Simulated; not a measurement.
# Ba2Y2Cr4O10, PBE +U: a self-consistent calculation at fixed positions

Program: an electronic-structure code (development build), plane waves with its own PAW datasets. The cell is a known structure type with other elements put in, at an estimated volume. It was generated, and needn't be a real material.

## Input

Lengths are in Å, energies in eV and positions fractional. Keys for the starting density, mixing and convergence are left out.

```yaml
crystal:
  lattice:
    - [3.8874814, 0.0, 7.49321578]
    - [0.0, 3.8874814, 0.0]
    - [3.8874814, 0.0, -7.49321578]
  atoms:
    - { symbol: Ba, position: [0.0, 0.0, 0.0] }
    - { symbol: Ba, position: [0.5, 0.0, 0.5] }
    - { symbol: "Y", position: [0.25, 0.0, 0.75] }
    - { symbol: "Y", position: [0.75, 0.0, 0.25] }
    - { symbol: Cr, position: [0.37965, 0.5, 0.12035], spin: 3.0 }
    - { symbol: Cr, position: [0.87965, 0.5, 0.62035], spin: 3.0 }
    - { symbol: Cr, position: [0.12035, 0.5, 0.37965], spin: 3.0 }
    - { symbol: Cr, position: [0.62035, 0.5, 0.87965], spin: 3.0 }
    - { symbol: O, position: [0.25, 0.5, 0.25] }
    - { symbol: O, position: [0.75, 0.5, 0.75] }
    - { symbol: O, position: [0.1561, 0.5, 0.8439] }
    - { symbol: O, position: [0.6561, 0.5, 0.3439] }
    - { symbol: O, position: [0.4061, 0.0, 0.0939] }
    - { symbol: O, position: [0.9061, 0.0, 0.5939] }
    - { symbol: O, position: [0.3439, 0.5, 0.6561] }
    - { symbol: O, position: [0.8439, 0.5, 0.1561] }
    - { symbol: O, position: [0.0939, 0.0, 0.4061] }
    - { symbol: O, position: [0.5939, 0.0, 0.9061] }
kpoints:
  mp_grid: { grid: [3, 5, 3], shift: [0.5, 0.0, 0.5] }
magnetization:
  spin_polarized: true
scf:
  occupations: { method: fermi_dirac }
hamiltonian:
  pseudopotentials: { kind: paw }
  xc: pbe
  hubbard:
    projectors: all-electron-ortho-atomic
    sites: [{ species: Cr, l: d, u: 6.63, j: 0.71 }]
basis:
  ecutwfc: 420
```

## Result

- Free energy: -38789.2791 eV per cell, -2154.9599 eV per atom (its zero depends on the PAW datasets)
- Energy extrapolated to zero smearing: -38789.2612 eV per cell
- Valence electrons: 158
- k-points at the start of the run: 12
- Spin: collinear
- Total spin moment of the cell: about 14.0 μB

Electrons near each atom are the smooth valence density's integral over a sphere (radii in Å: Ba 1.40, Y 1.40, Cr 1.40, O 0.95). The spheres may overlap, only waves up to 11 Å⁻¹ are summed, and the values aren't ionic charges. The spin moments are the program's own, from other spheres that don't overlap.

| Atom | Electrons | Spin moment, μB |
|---|---|---|
| Ba 1 | 7.42 | 0.01 |
| Ba 2 | 7.42 | 0.01 |
| Y 3 | 8.95 | 0.01 |
| Y 4 | 8.95 | 0.01 |
| Cr 5 | 13.98 | 2.72 |
| Cr 6 | 13.98 | 2.72 |
| Cr 7 | 13.98 | 2.72 |
| Cr 8 | 13.98 | 2.72 |
| O 9 | 5.75 | -0.06 |
| O 10 | 5.75 | -0.06 |
| O 11 | 5.76 | -0.01 |
| O 12 | 5.76 | -0.01 |
| O 13 | 5.76 | -0.01 |
| O 14 | 5.76 | -0.01 |
| O 15 | 5.76 | -0.01 |
| O 16 | 5.76 | -0.01 |
| O 17 | 5.76 | -0.01 |
| O 18 | 5.76 | -0.01 |

Long-wave Fourier components of the smooth valence density, as its integral over the cell times exp(-iG·r), in electrons:

| h k l | d, Å | Re | Im |
|---|---|---|---|
| 1 0 -1 | 7.493 | -11.6 | 0.00 |
| 1 0 1 | 3.888 | -29.4 | 0.00 |
| 0 1 0 | 3.888 | -29.4 | 0.00 |
| 2 0 -2 | 3.747 | -37.7 | 0.00 |
| 0 0 2 | 3.451 | -11.1 | 0.00 |
| 1 1 -1 | 3.451 | -11.1 | 0.00 |
| 1 -1 -1 | 3.451 | -11.1 | 0.00 |
| 2 0 0 | 3.451 | -11.1 | 0.00 |
| 1 1 1 | 2.749 | 24.6 | 0.00 |
| 1 -1 1 | 2.749 | 24.6 | 0.00 |
| 1 0 -3 | 2.698 | 40.8 | 0.00 |
| 2 1 -2 | 2.698 | 40.8 | 0.00 |
| 2 -1 -2 | 2.698 | 40.8 | 0.00 |
| 3 0 -1 | 2.698 | 40.8 | 0.00 |

This state isn't known to be the ground state.
